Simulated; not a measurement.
# I6Si2Br, a composed functional: a self-consistent calculation at fixed positions

Program: an electronic-structure code (development build), plane waves with its own PAW datasets. The cell is a crystal's, with a point defect. It was generated, and needn't be a real material.

## Input

Lengths are in Å, energies in eV and positions fractional. Keys for the starting density, mixing and convergence are left out.

```yaml
crystal:
  lattice:
    - [7.045677, 0.05827, -0.015589]
    - [-3.472375, 6.208902, -0.036462]
    - [-3.522176, 1.997243, 7.361734]
  atoms:
    - { symbol: I, position: [0.420975, 0.248196, 0.261067] }
    - { symbol: I, position: [0.773503, 0.915792, 0.269831] }
    - { symbol: I, position: [0.114604, 0.592927, 0.26626] }
    - { symbol: I, position: [0.599559, 0.757744, 0.757502] }
    - { symbol: I, position: [0.242986, 0.117901, 0.729943] }
    - { symbol: I, position: [0.924948, 0.411717, 0.753397] }
    - { symbol: Si, position: [0.033276, 0.931841, 0.162633] }
    - { symbol: Si, position: [0.955038, 0.054141, 0.841519] }
    - { symbol: Br, position: [0.716109, 0.322262, 0.034935] }
kpoints:
  mp_grid: { grid: [3, 3, 3], shift: [0.0, 0.0, 0.0] }
magnetization:
  spin_polarized: false
scf:
  occupations: { method: fermi_dirac }
  lower_state_search: "off"
hamiltonian:
  pseudopotentials: { kind: paw }
  xc: { exchange: r2scan, correlation: pbe }
total_charge: 1
basis:
  ecutwfc: 500
```

## Result

- Free energy: -49241.2325 eV per cell, -5471.2481 eV per atom (its zero depends on the PAW datasets)
- Energy extrapolated to zero smearing: -49241.0819 eV per cell
- Valence electrons: 116
- k-points at the start of the run: 14
- Spin: not polarised

Electrons near each atom are the smooth valence density's integral over a sphere (radii in Å: I 1.40, Si 1.40, Br 1.40). The spheres may overlap, only waves up to 11 Å⁻¹ are summed, and the values aren't ionic charges.

| Atom | Electrons |
|---|---|
| I 1 | 15.00 |
| I 2 | 15.13 |
| I 3 | 15.06 |
| I 4 | 15.08 |
| I 5 | 15.11 |
| I 6 | 15.06 |
| Si 7 | 3.48 |
| Si 8 | 3.60 |
| Br 9 | 6.00 |

Long-wave Fourier components of the smooth valence density, as its integral over the cell times exp(-iG·r), in electrons:

| h k l | d, Å | Re | Im |
|---|---|---|---|
| 0 0 1 | 7.368 | 3.83 | -1.21 |
| 0 1 0 | 6.025 | 2.35 | -6.91 |
| 1 0 0 | 5.933 | 6.17 | 3.97 |
| 1 -1 -1 | 5.868 | 3.08 | -5.23 |
| 1 0 -1 | 5.417 | 3.44 | 5.41 |
| 0 1 1 | 5.399 | 2.44 | -4.41 |
| 1 -1 0 | 5.343 | 4.98 | 0.15 |
| 0 1 -1 | 4.166 | -5.16 | -2.02 |
| 1 0 1 | 4.097 | -2.10 | 7.36 |
| 1 -1 -2 | 4.086 | -1.03 | -4.94 |
| 0 0 2 | 3.684 | -66.8 | 3.98 |
| 1 0 -2 | 3.614 | -0.16 | 3.80 |
| 1 1 0 | 3.607 | -27.0 | 3.49 |
| 1 -1 1 | 3.584 | -6.81 | 1.14 |

This state isn't known to be the ground state.
